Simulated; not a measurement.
# O8Pr2In2, r2SCAN: a self-consistent calculation at fixed positions

Program: an electronic-structure code (development build), plane waves with its own PAW datasets. The cell is a known structure type with other elements put in, at an estimated volume. It was generated, and needn't be a real material.

## Input

Lengths are in Å, energies in eV and positions fractional. Keys for the starting density, mixing and convergence are left out.

```yaml
crystal:
  lattice:
    - [5.198904, 0.0, 0.0]
    - [0.0, 6.215899, 0.0]
    - [-0.138049, 0.0, 5.549032]
  atoms:
    - { symbol: O, position: [0.23977, 0.11908, 0.59863] }
    - { symbol: O, position: [0.76023, 0.11908, 0.90137] }
    - { symbol: O, position: [0.76023, 0.88092, 0.40137] }
    - { symbol: O, position: [0.23977, 0.88092, 0.09863] }
    - { symbol: O, position: [0.28482, 0.39701, 0.06319] }
    - { symbol: O, position: [0.71518, 0.39701, 0.43681] }
    - { symbol: O, position: [0.71518, 0.60299, 0.93681] }
    - { symbol: O, position: [0.28482, 0.60299, 0.56319] }
    - { symbol: Pr, position: [0.5, 0.67397, 0.25] }
    - { symbol: Pr, position: [0.5, 0.32603, 0.75] }
    - { symbol: In, position: [0.0, 0.17845, 0.25] }
    - { symbol: In, position: [0.0, 0.82155, 0.75] }
kpoints:
  mp_grid: { grid: [4, 3, 3], shift: [0.5, 0.0, 0.0] }
magnetization:
  spin_polarized: false
scf:
  occupations: { method: fermi_dirac }
  lower_state_search: standard
hamiltonian:
  pseudopotentials: { kind: paw }
  xc: r2scan
basis:
  ecutwfc: 500
```

## Result

- Free energy: -29674.6212 eV per cell, -2472.8851 eV per atom (its zero depends on the PAW datasets)
- Energy extrapolated to zero smearing: -29674.6165 eV per cell
- Valence electrons: 100
- k-points at the start of the run: 12
- Spin: not polarised

Electrons near each atom are the smooth valence density's integral over a sphere (radii in Å: O 0.95, Pr 1.40, In 1.40). The spheres may overlap, only waves up to 11 Å⁻¹ are summed, and the values aren't ionic charges.

| Atom | Electrons |
|---|---|
| O 1 | 5.65 |
| O 2 | 5.65 |
| O 3 | 5.65 |
| O 4 | 5.65 |
| O 5 | 5.65 |
| O 6 | 5.65 |
| O 7 | 5.65 |
| O 8 | 5.65 |
| Pr 9 | 10.92 |
| Pr 10 | 10.92 |
| In 11 | 11.14 |
| In 12 | 11.14 |

Long-wave Fourier components of the smooth valence density, as its integral over the cell times exp(-iG·r), in electrons:

| h k l | d, Å | Re | Im |
|---|---|---|---|
| 0 1 0 | 6.216 | -1.32 | 0.00 |
| 1 0 0 | 5.197 | -1.43 | 0.00 |
| 0 1 1 | 4.139 | 0.79 | 0.00 |
| 0 1 -1 | 4.139 | -0.79 | 0.00 |
| 1 1 0 | 3.987 | 19.4 | 0.00 |
| 1 -1 0 | 3.987 | 19.4 | 0.00 |
| 1 1 -1 | 3.268 | 23.9 | 0.00 |
| 1 -1 -1 | 3.268 | -23.9 | 0.00 |
| 1 1 1 | 3.209 | -23.1 | 0.00 |
| 1 -1 1 | 3.209 | 23.1 | 0.00 |
| 0 2 0 | 3.108 | -9.86 | 0.00 |
| 0 0 2 | 2.775 | -6.19 | 0.00 |
| 0 2 1 | 2.712 | -2.48 | 0.00 |
| 0 2 -1 | 2.712 | 2.48 | 0.00 |

This state isn't known to be the ground state.
